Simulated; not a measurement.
# W4Te8, a composed functional: a self-consistent calculation at fixed positions

Program: an electronic-structure code (development build), plane waves with its own PAW datasets. The cell is strained, with displaced atoms. It was generated, and needn't be a real material.

## Input

Lengths are in Å, energies in eV and positions fractional. Keys for the starting density, mixing and convergence are left out.

```yaml
crystal:
  lattice:
    - [6.23075, 0.017128, -0.012472]
    - [0.009532, 3.505032, -0.001792]
    - [-0.027935, -0.00721, 13.960356]
  atoms:
    - { symbol: W, position: [0.579531, 0.012468, 0.979401] }
    - { symbol: W, position: [0.467843, 0.540698, 0.475986] }
    - { symbol: W, position: [0.887931, 0.477614, 0.998489] }
    - { symbol: W, position: [0.088815, 0.994577, 0.506619] }
    - { symbol: Te, position: [0.291448, 0.527838, 0.101611] }
    - { symbol: Te, position: [0.685519, 0.060535, 0.592549] }
    - { symbol: Te, position: [0.357077, 0.029445, 0.347893] }
    - { symbol: Te, position: [0.648558, 0.550312, 0.841902] }
    - { symbol: Te, position: [0.835745, 0.553354, 0.386928] }
    - { symbol: Te, position: [0.1788, 0.999984, 0.885637] }
    - { symbol: Te, position: [0.782974, 0.994432, 0.140169] }
    - { symbol: Te, position: [0.216683, 0.490688, 0.631808] }
kpoints:
  mp_grid: { grid: [3, 5, 2], shift: [0.5, 0.0, 0.0] }
magnetization:
  spin_polarized: false
scf:
  occupations: { method: gaussian, width: 0.1706 }
  lower_state_search: "off"
hamiltonian:
  pseudopotentials: { kind: paw }
  xc: { exchange: rpbe, correlation: lyp }
basis:
  ecutwfc: 420
```

## Result

- Free energy: -97413.6439 eV per cell, -8117.8037 eV per atom (its zero depends on the PAW datasets)
- Energy extrapolated to zero smearing: -97413.6229 eV per cell
- Valence electrons: 184
- k-points at the start of the run: 16
- Spin: not polarised

Electrons near each atom are the smooth valence density's integral over a sphere (radii in Å: W 1.40, Te 1.40). The spheres may overlap, only waves up to 11 Å⁻¹ are summed, and the values aren't ionic charges.

| Atom | Electrons |
|---|---|
| W 1 | 12.74 |
| W 2 | 12.71 |
| W 3 | 12.61 |
| W 4 | 12.52 |
| Te 5 | 14.11 |
| Te 6 | 14.28 |
| Te 7 | 14.36 |
| Te 8 | 14.37 |
| Te 9 | 14.27 |
| Te 10 | 14.15 |
| Te 11 | 14.32 |
| Te 12 | 14.38 |

Long-wave Fourier components of the smooth valence density, as its integral over the cell times exp(-iG·r), in electrons:

| h k l | d, Å | Re | Im |
|---|---|---|---|
| 0 0 1 | 13.960 | -1.63 | -0.43 |
| 0 0 2 | 6.980 | 47.4 | 5.76 |
| 1 0 0 | 6.231 | -9.97 | 3.73 |
| 1 0 -1 | 5.698 | -0.99 | 12.4 |
| 1 0 1 | 5.681 | 3.57 | 11.3 |
| 1 0 -2 | 4.657 | 3.63 | 9.17 |
| 0 0 3 | 4.653 | -3.36 | 1.62 |
| 1 0 2 | 4.639 | -0.08 | -2.67 |
| 1 0 -3 | 3.736 | -2.11 | -3.58 |
| 1 0 3 | 3.721 | 2.44 | -2.16 |
| 0 1 0 | 3.505 | 0.68 | 3.11 |
| 0 0 4 | 3.490 | -40.5 | -8.41 |
| 0 1 -1 | 3.400 | -1.30 | 6.32 |
| 0 1 1 | 3.399 | 3.30 | -3.64 |

This state isn't known to be the ground state.
